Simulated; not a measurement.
# Th2Ir4, r2SCAN: a self-consistent calculation at fixed positions

Program: an electronic-structure code (development build), plane waves with its own PAW datasets. The cell is a known structure type with other elements put in, at an estimated volume. It was generated, and needn't be a real material.

## Input

Lengths are in Å, energies in eV and positions fractional. Keys for the starting density, mixing and convergence are left out.

```yaml
crystal:
  lattice:
    - [0.0, 3.840266, 3.840266]
    - [3.840266, 0.0, 3.840266]
    - [3.840266, 3.840266, 0.0]
  atoms:
    - { symbol: Th, position: [0.0, 0.0, 0.0] }
    - { symbol: Th, position: [0.25, 0.25, 0.25] }
    - { symbol: Ir, position: [0.625, 0.625, 0.625] }
    - { symbol: Ir, position: [0.125, 0.625, 0.625] }
    - { symbol: Ir, position: [0.625, 0.625, 0.125] }
    - { symbol: Ir, position: [0.625, 0.125, 0.625] }
kpoints:
  mp_grid: { grid: [4, 4, 4], shift: [0.0, 0.0, 0.0] }
magnetization:
  spin_polarized: false
scf:
  occupations: { method: fermi_dirac, width: 0.0751 }
  lower_state_search: "off"
hamiltonian:
  pseudopotentials: { kind: paw }
  xc: r2scan
basis:
  ecutwfc: 500
```

## Result

- Free energy: -74289.2168 eV per cell, -12381.5361 eV per atom (its zero depends on the PAW datasets)
- Energy extrapolated to zero smearing: -74289.1609 eV per cell
- Valence electrons: 92
- k-points at the start of the run: 8
- Spin: not polarised

Electrons near each atom are the smooth valence density's integral over a sphere (radii in Å: Th 1.40, Ir 1.40). The spheres may overlap, only waves up to 11 Å⁻¹ are summed, and the values aren't ionic charges.

| Atom | Electrons |
|---|---|
| Th 1 | 8.67 |
| Th 2 | 8.67 |
| Ir 3 | 16.16 |
| Ir 4 | 16.16 |
| Ir 5 | 16.16 |
| Ir 6 | 16.16 |

Long-wave Fourier components of the smooth valence density, as its integral over the cell times exp(-iG·r), in electrons:

| h k l | d, Å | Re | Im |
|---|---|---|---|
| 0 0 1 | 4.434 | -11.8 | 11.8 |
| 0 1 0 | 4.434 | -11.8 | 11.8 |
| 1 0 0 | 4.434 | -11.8 | 11.8 |
| 1 1 1 | 4.434 | -11.8 | -11.8 |
| 0 1 -1 | 2.716 | 5.86 | 0.00 |
| 1 0 -1 | 2.716 | 5.86 | 0.00 |
| 1 1 2 | 2.716 | 5.86 | 0.00 |
| 1 2 1 | 2.716 | 5.86 | 0.00 |
| 1 -1 0 | 2.716 | 5.86 | 0.00 |
| 2 1 1 | 2.716 | 5.86 | 0.00 |
| 0 1 2 | 2.316 | 12.2 | 12.2 |
| 0 2 1 | 2.316 | 12.2 | 12.2 |
| 1 0 2 | 2.316 | 12.2 | 12.2 |
| 1 1 -1 | 2.316 | 12.2 | -12.2 |

This state isn't known to be the ground state.
